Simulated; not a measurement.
# Li2S2Rb2Si4Hf4Pt4, PBE: a self-consistent calculation at fixed positions

Program: an electronic-structure code (development build), plane waves with its own PAW datasets. The cell is a stack of two films. It was generated, and needn't be a real material.

## Input

Lengths are in Å, energies in eV and positions fractional. Keys for the starting density, mixing and convergence are left out.

```yaml
crystal:
  lattice:
    - [4.135477, 0.078649, 0.010938]
    - [-0.139754, -7.550345, -0.093018]
    - [0.030499, 0.14596, 11.824908]
  atoms:
    - { symbol: Li, position: [0.141631, 0.541695, 0.102528] }
    - { symbol: Li, position: [0.649687, 0.546795, 0.299331] }
    - { symbol: S, position: [0.649081, 0.356718, 0.098347] }
    - { symbol: S, position: [0.15203, 0.730235, 0.296417] }
    - { symbol: Rb, position: [0.642104, 0.885991, 0.100738] }
    - { symbol: Rb, position: [0.128436, 0.201585, 0.299216] }
    - { symbol: Si, position: [0.904431, 0.292535, 0.893865] }
    - { symbol: Si, position: [0.407217, 0.801197, 0.887673] }
    - { symbol: Si, position: [0.914629, 0.557205, 0.626325] }
    - { symbol: Si, position: [0.413128, 0.058954, 0.620335] }
    - { symbol: Hf, position: [0.907926, 0.851587, 0.502178] }
    - { symbol: Hf, position: [0.407803, 0.352708, 0.741881] }
    - { symbol: Hf, position: [0.906337, 0.991641, 0.769798] }
    - { symbol: Hf, position: [0.409067, 0.498472, 0.473322] }
    - { symbol: Pt, position: [0.906113, 0.237144, 0.568609] }
    - { symbol: Pt, position: [0.404451, 0.737206, 0.680143] }
    - { symbol: Pt, position: [0.904712, 0.61171, 0.834967] }
    - { symbol: Pt, position: [0.418154, 0.110411, 0.950432] }
kpoints:
  mp_grid: { grid: [4, 3, 2], shift: [0.0, 0.0, 0.0] }
magnetization:
  spin_polarized: false
scf:
  occupations: { method: fermi_dirac }
  lower_state_search: "off"
hamiltonian:
  pseudopotentials: { kind: paw }
  xc: pbe
basis:
  ecutwfc: 420
```

## Result

- Free energy: -124278.3434 eV per cell, -6904.3524 eV per atom (its zero depends on the PAW datasets)
- Energy extrapolated to zero smearing: -124278.1616 eV per cell
- Valence electrons: 228
- k-points at the start of the run: 14
- Spin: not polarised

Electrons near each atom are the smooth valence density's integral over a sphere (radii in Å: Li 1.40, S 1.32, Rb 1.40, Si 1.40, Hf 1.40, Pt 1.40). The spheres may overlap, only waves up to 11 Å⁻¹ are summed, and the values aren't ionic charges.

| Atom | Electrons |
|---|---|
| Li 1 | 2.63 |
| Li 2 | 3.01 |
| S 3 | 5.26 |
| S 4 | 5.29 |
| Rb 5 | 7.62 |
| Rb 6 | 7.51 |
| Si 7 | 3.50 |
| Si 8 | 3.58 |
| Si 9 | 3.81 |
| Si 10 | 3.68 |
| Hf 11 | 23.83 |
| Hf 12 | 23.94 |
| Hf 13 | 23.96 |
| Hf 14 | 23.90 |
| Pt 15 | 17.07 |
| Pt 16 | 17.20 |
| Pt 17 | 17.09 |
| Pt 18 | 17.07 |

Long-wave Fourier components of the smooth valence density, as its integral over the cell times exp(-iG·r), in electrons:

| h k l | d, Å | Re | Im |
|---|---|---|---|
| 0 0 1 | 11.822 | -36.8 | 73.3 |
| 0 1 0 | 7.545 | -0.94 | 1.31 |
| 0 1 -1 | 6.432 | 14.5 | -19.6 |
| 0 1 1 | 6.290 | 21.2 | -5.71 |
| 0 0 2 | 5.911 | -1.13 | 3.47 |
| 0 1 -2 | 4.709 | 3.42 | 7.46 |
| 0 1 2 | 4.599 | -1.15 | -0.81 |
| 1 0 0 | 4.133 | -0.36 | 1.65 |
| 0 0 3 | 3.941 | -32.1 | -24.4 |
| 1 0 1 | 3.907 | -17.3 | 3.45 |
| 1 0 -1 | 3.896 | -8.35 | 0.47 |
| 0 2 0 | 3.772 | 2.40 | 12.8 |
| 1 -1 0 | 3.683 | 45.4 | 6.69 |
| 0 2 -1 | 3.620 | 11.8 | -25.5 |

This state isn't known to be the ground state.
